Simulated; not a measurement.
# F, PBE: a self-consistent calculation at fixed positions

Program: an electronic-structure code (development build), plane waves with its own PAW datasets. The system is an isolated atom, molecule or cluster in a periodic box.

## Input

Lengths are in Å, energies in eV and positions fractional. Keys for the starting density, mixing and convergence are left out.

```yaml
crystal:
  lattice:
    - [9.690825, 0.0, 0.0]
    - [0.0, 8.651389, 0.0]
    - [0.0, 0.0, 9.893888]
  atoms:
    - { symbol: F, position: [0.959122, 0.127356, 0.219673] }
kpoints:
  mp_grid: { grid: [1, 1, 1], shift: [0.0, 0.0, 0.0] }
magnetization:
  spin_polarized: false
scf:
  occupations: { method: fermi_dirac }
  lower_state_search: "off"
hamiltonian:
  pseudopotentials: { kind: paw }
  xc: pbe
basis:
  ecutwfc: 420
```

## Result

- Free energy: -804.0300 eV per cell, -804.0300 eV per atom (its zero depends on the PAW datasets)
- Energy extrapolated to zero smearing: -803.8948 eV per cell
- Valence electrons: 7
- k-points at the start of the run: 1
- Spin: not polarised

Electrons near each atom are the smooth valence density's integral over a sphere (radii in Å: F 0.96). The spheres may overlap, only waves up to 11 Å⁻¹ are summed, and the values aren't ionic charges.

| Atom | Electrons |
|---|---|
| F 1 | 6.24 |

Long-wave Fourier components of the smooth valence density, as its integral over the cell times exp(-iG·r), in electrons:

| h k l | d, Å | Re | Im |
|---|---|---|---|
| 0 0 1 | 9.894 | 1.29 | -6.68 |
| 1 0 0 | 9.691 | 6.57 | 1.73 |
| 0 1 0 | 8.651 | 4.70 | -4.84 |
| 1 0 1 | 6.923 | 2.86 | -5.96 |
| 1 0 -1 | 6.923 | -0.44 | 6.59 |
| 0 1 1 | 6.513 | -3.75 | -5.38 |
| 0 1 -1 | 6.513 | 5.49 | 3.59 |
| 1 1 0 | 6.454 | 5.61 | -3.39 |
| 1 -1 0 | 6.454 | 3.22 | 5.71 |
| 1 1 1 | 5.405 | -2.20 | -5.98 |
| 1 1 -1 | 5.405 | 4.27 | 4.73 |
| 1 -1 1 | 5.405 | 6.04 | -2.02 |
| 1 -1 -1 | 5.405 | -4.86 | 4.13 |
| 0 0 2 | 4.947 | -5.81 | -2.33 |

This state isn't known to be the ground state.
